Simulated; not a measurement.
# Sb2Rb2Mn2, PBE0: a self-consistent calculation at fixed positions

Program: an electronic-structure code (development build), plane waves with its own PAW datasets. The cell is strained, with displaced atoms. It was generated, and needn't be a real material.

## Input

Lengths are in Å, energies in eV and positions fractional. Keys for the starting density, mixing and convergence are left out.

```yaml
crystal:
  lattice:
    - [4.856003, 0.004534, -0.001817]
    - [0.004534, 4.841349, 0.002284]
    - [-0.003249, 0.004085, 8.666622]
  atoms:
    - { symbol: Sb, position: [0.992655, 0.500666, 0.18008], spin: 0.0 }
    - { symbol: Sb, position: [0.499865, 0.992062, 0.823908], spin: 0.0 }
    - { symbol: Rb, position: [0.994084, 0.508921, 0.639047], spin: 0.0 }
    - { symbol: Rb, position: [0.513646, 0.993601, 0.353369], spin: 0.0 }
    - { symbol: Mn, position: [0.012544, 0.999983, 0.997953], spin: 4.5 }
    - { symbol: Mn, position: [0.499273, 0.487411, 0.997581], spin: 4.5 }
kpoints:
  mp_grid: { grid: [4, 4, 2], shift: [0, 0, 0] }
magnetization:
  spin_polarized: true
scf:
  occupations: { method: fermi_dirac }
hamiltonian:
  pseudopotentials: { kind: paw }
  xc: pbe0
basis:
  ecutwfc: 420
```

## Result

- Free energy: -27314.8638 eV per cell, -4552.4773 eV per atom (its zero depends on the PAW datasets)
- Energy extrapolated to zero smearing: -27314.8638 eV per cell
- Valence electrons: 78
- k-points at the start of the run: 20
- Spin: collinear
- Total spin moment of the cell: about 0.0 μB

Electrons near each atom are the smooth valence density's integral over a sphere (radii in Å: Sb 1.40, Rb 1.40, Mn 1.40). The spheres may overlap, only waves up to 11 Å⁻¹ are summed, and the values aren't ionic charges. The spin moments are the program's own, from other spheres that don't overlap.

| Atom | Electrons | Spin moment, μB |
|---|---|---|
| Sb 1 | 13.21 | 0.00 |
| Sb 2 | 13.23 | 0.00 |
| Rb 3 | 7.46 | 0.00 |
| Rb 4 | 7.46 | 0.00 |
| Mn 5 | 13.80 | 4.50 |
| Mn 6 | 13.80 | -4.51 |

Long-wave Fourier components of the smooth valence density, as the integral over the cell of the density times exp(-iG·r), in electrons:

| h k l | d, Å | Re | Im |
|---|---|---|---|
| 0 0 1 | 8.667 | 30.8 | 0.00 |
| 1 0 0 | 4.856 | -0.04 | 0.27 |
| 0 1 0 | 4.841 | 0.03 | 0.26 |
| 0 0 2 | 4.333 | 7.36 | 0.92 |
| 1 0 -1 | 4.238 | -1.26 | 10.2 |
| 1 0 1 | 4.235 | 0.21 | -12.6 |
| 0 1 1 | 4.228 | -0.01 | 10.3 |
| 0 1 -1 | 4.225 | 1.01 | -12.4 |
| 1 1 0 | 3.432 | -7.55 | -0.56 |
| 1 -1 0 | 3.425 | -7.46 | -1.56 |
| 1 0 -2 | 3.234 | -0.14 | 22.4 |
| 1 0 2 | 3.232 | 0.19 | -25.0 |
| 0 1 2 | 3.230 | -0.26 | 22.3 |
| 0 1 -2 | 3.227 | 0.23 | -24.8 |

This state isn't known to be the ground state.
